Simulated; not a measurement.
# Ag5Ba2LaS6, PBE: a self-consistent calculation at fixed positions

Program: an electronic-structure code (development build), plane waves with its own PAW datasets. The cell is a slab in vacuum. It was generated, and needn't be a real material.

## Input

Lengths are in Å, energies in eV and positions fractional. Keys for the starting density, mixing and convergence are left out.

```yaml
crystal:
  lattice:
    - [11.311307, 0.0, 0.0]
    - [0.098473, 4.288506, 0.0]
    - [0.0, 0.0, 18.365479]
  atoms:
    - { symbol: Ag, position: [0.783204, 0.700394, 0.241429] }
    - { symbol: Ag, position: [0.300854, 0.691422, 0.214166] }
    - { symbol: Ag, position: [0.039163, 0.678887, 0.227956] }
    - { symbol: Ba, position: [0.299508, 0.202246, 0.035774] }
    - { symbol: Ba, position: [0.710061, 0.70566, 0.033371] }
    - { symbol: La, position: [0.534486, 0.188471, 0.227524] }
    - { symbol: S, position: [0.955758, 0.675603, 0.337919] }
    - { symbol: S, position: [0.125426, 0.683045, 0.108523] }
    - { symbol: S, position: [0.610306, 0.684004, 0.330987] }
    - { symbol: S, position: [0.467228, 0.667884, 0.117999] }
    - { symbol: Ag, position: [0.988975, 0.196577, 0.112826] }
    - { symbol: Ag, position: [0.100011, 0.203709, 0.337451] }
    - { symbol: S, position: [0.759523, 0.207625, 0.153332] }
    - { symbol: S, position: [0.312408, 0.159291, 0.29417] }
kpoints:
  mp_grid: { grid: [2, 4, 1], shift: [0.5, 0.0, 0.0] }
magnetization:
  spin_polarized: false
scf:
  occupations: { method: fermi_dirac }
  lower_state_search: "off"
hamiltonian:
  pseudopotentials: { kind: paw }
  xc: pbe
basis:
  ecutwfc: 420
```

## Result

- Free energy: -61523.0860 eV per cell, -4394.5061 eV per atom (its zero depends on the PAW datasets)
- Energy extrapolated to zero smearing: -61522.9772 eV per cell
- Valence electrons: 162
- k-points at the start of the run: 4
- Spin: not polarised

Electrons near each atom are the smooth valence density's integral over a sphere (radii in Å: Ag 1.40, Ba 1.40, La 1.40, S 1.32). The spheres may overlap, only waves up to 11 Å⁻¹ are summed, and the values aren't ionic charges.

| Atom | Electrons |
|---|---|
| Ag 1 | 17.99 |
| Ag 2 | 18.04 |
| Ag 3 | 18.25 |
| Ba 4 | 7.32 |
| Ba 5 | 7.33 |
| La 6 | 8.17 |
| S 7 | 5.28 |
| S 8 | 5.32 |
| S 9 | 5.15 |
| S 10 | 5.33 |
| Ag 11 | 17.93 |
| Ag 12 | 17.92 |
| S 13 | 5.29 |
| S 14 | 5.26 |

Long-wave Fourier components of the smooth valence density, as its integral over the cell times exp(-iG·r), in electrons:

| h k l | d, Å | Re | Im |
|---|---|---|---|
| 0 0 1 | 18.366 | 36.9 | -127 |
| 1 0 0 | 11.308 | 31.8 | -10.6 |
| 1 0 1 | 9.629 | -8.44 | -25.7 |
| 1 0 -1 | 9.629 | 9.47 | 28.8 |
| 0 0 2 | 9.183 | -61.2 | -30.2 |
| 1 0 2 | 7.128 | -9.94 | 2.41 |
| 1 0 -2 | 7.128 | -15.3 | 6.28 |
| 0 0 3 | 6.122 | -0.67 | 21.5 |
| 2 0 0 | 5.654 | 4.55 | -8.51 |
| 2 0 1 | 5.404 | -9.29 | 3.90 |
| 2 0 -1 | 5.404 | 3.28 | 15.3 |
| 1 0 3 | 5.384 | 0.46 | -9.92 |
| 1 0 -3 | 5.384 | 2.60 | 3.36 |
| 2 0 2 | 4.815 | 15.7 | -2.24 |

This state isn't known to be the ground state.
